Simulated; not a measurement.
# Sr2CuO2, HSE06: a self-consistent calculation at fixed positions

Program: an electronic-structure code (development build), plane waves with its own PAW datasets. The cell is a crystal's, with a point defect. It was generated, and needn't be a real material.

## Input

Lengths are in Å, energies in eV and positions fractional. Keys for the starting density, mixing and convergence are left out.

```yaml
crystal:
  lattice:
    - [0.026132, 0.002285, 3.492084]
    - [-0.018796, -3.889593, -0.002565]
    - [6.302733, 1.974135, -1.69719]
  atoms:
    - { symbol: Sr, position: [0.399351, 0.855465, 0.723603] }
    - { symbol: Sr, position: [0.691438, 0.232368, 0.32579] }
    - { symbol: Cu, position: [0.03131, 0.468379, 0.955752], spin: 1.0 }
    - { symbol: O, position: [0.136904, 0.630611, 0.283155] }
    - { symbol: O, position: [0.958458, 0.971086, 0.969966] }
kpoints:
  mp_grid: { grid: [3, 3, 2], shift: [0, 0, 0] }
magnetization:
  spin_polarized: true
scf:
  occupations: { method: fermi_dirac }
hamiltonian:
  pseudopotentials: { kind: paw }
  xc: hse06
basis:
  ecutwfc: 420
```

## Result

The hybrid ran on the mesh above. Its free energy and density were then corrected to a 5×5×3 mesh, by adding the change that a PBE run showed between the two meshes.

- Free energy: -14854.0978 eV per cell, -2970.8196 eV per atom (its zero depends on the PAW datasets)
- Valence electrons: 51
- k-points at the start of the run: 10
- Spin: collinear
- Total spin moment of the cell: about 0.3 μB

Electrons near each atom are the smooth valence density's integral over a sphere (radii in Å: Sr 1.40, Cu 1.40, O 0.95). The spheres may overlap, only waves up to 11 Å⁻¹ are summed, and the values aren't ionic charges. The spin moments are the program's own, from other spheres that don't overlap.

| Atom | Electrons | Spin moment, μB |
|---|---|---|
| Sr 1 | 8.27 | 0.01 |
| Sr 2 | 8.11 | 0.01 |
| Cu 3 | 18.85 | 0.07 |
| O 4 | 5.66 | 0.01 |
| O 5 | 5.73 | 0.03 |

Long-wave Fourier components of the smooth valence density, as its integral over the cell times exp(-iG·r), in electrons:

| h k l | d, Å | Re | Im |
|---|---|---|---|
| 0 0 1 | 6.306 | 16.5 | 1.12 |
| 0 1 -1 | 3.727 | -4.96 | -3.98 |
| 0 1 0 | 3.707 | -9.84 | 0.28 |
| 1 0 0 | 3.378 | 16.8 | -3.72 |
| 1 0 -1 | 3.352 | 15.5 | -1.90 |
| 0 0 2 | 3.153 | 4.85 | 14.1 |
| 0 1 -2 | 2.869 | -12.4 | 2.25 |
| 0 1 1 | 2.841 | -12.5 | 0.88 |
| 1 0 1 | 2.706 | 20.9 | -2.23 |
| 1 0 -2 | 2.666 | 18.0 | -8.01 |
| 1 -1 0 | 2.600 | -20.1 | 5.85 |
| 1 1 -1 | 2.597 | -20.2 | 7.28 |
| 1 -1 1 | 2.419 | -7.87 | 6.13 |
| 1 1 0 | 2.405 | -6.17 | 3.50 |

This state isn't known to be the ground state.
